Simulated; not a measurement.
# PSc, r2SCAN: a self-consistent calculation at fixed positions

Program: an electronic-structure code (development build), plane waves with its own PAW datasets. The cell matches entry 2310238 of the Crystallography Open Database, at 0.997 times its volume per atom.

## Input

Lengths are in Å, energies in eV and positions fractional. Keys for the starting density, mixing and convergence are left out.

```yaml
crystal:
  lattice:
    - [0.0, 2.65334, 2.65334]
    - [2.65334, 0.0, 2.65334]
    - [2.65334, 2.65334, 0.0]
  atoms:
    - { symbol: P, position: [0.5, 0.5, 0.5] }
    - { symbol: Sc, position: [0.0, 0.0, 0.0] }
kpoints:
  mp_grid: { grid: [6, 6, 6], shift: [0.0, 0.0, 0.0] }
magnetization:
  spin_polarized: false
scf:
  occupations: { method: fermi_dirac }
  lower_state_search: "off"
hamiltonian:
  pseudopotentials: { kind: paw }
  xc: r2scan
basis:
  ecutwfc: 500
```

## Result

- Free energy: -2903.1620 eV per cell, -1451.5810 eV per atom (its zero depends on the PAW datasets)
- Energy extrapolated to zero smearing: -2903.1576 eV per cell
- Valence electrons: 16
- k-points at the start of the run: 16
- Spin: not polarised

Electrons near each atom are the smooth valence density's integral over a sphere (radii in Å: P 1.39, Sc 1.40). The spheres may overlap, only waves up to 11 Å⁻¹ are summed, and the values aren't ionic charges.

| Atom | Electrons |
|---|---|
| P 1 | 4.73 |
| Sc 2 | 9.56 |

Long-wave Fourier components of the smooth valence density, as its integral over the cell times exp(-iG·r), in electrons:

| h k l | d, Å | Re | Im |
|---|---|---|---|
| 0 0 1 | 3.064 | 4.44 | 0.00 |
| 0 1 0 | 3.064 | 4.44 | 0.00 |
| 1 0 0 | 3.064 | 4.44 | 0.00 |
| 1 1 1 | 3.064 | 4.44 | 0.00 |
| 0 1 1 | 2.653 | 6.95 | 0.00 |
| 1 0 1 | 2.653 | 6.95 | 0.00 |
| 1 1 0 | 2.653 | 6.95 | 0.00 |
| 0 1 -1 | 1.876 | 3.81 | 0.00 |
| 1 0 -1 | 1.876 | 3.81 | 0.00 |
| 1 1 2 | 1.876 | 3.81 | 0.00 |
| 1 2 1 | 1.876 | 3.81 | 0.00 |
| 1 -1 0 | 1.876 | 3.81 | 0.00 |
| 2 1 1 | 1.876 | 3.81 | 0.00 |
| 0 1 2 | 1.600 | 2.97 | 0.00 |

This state isn't known to be the ground state.
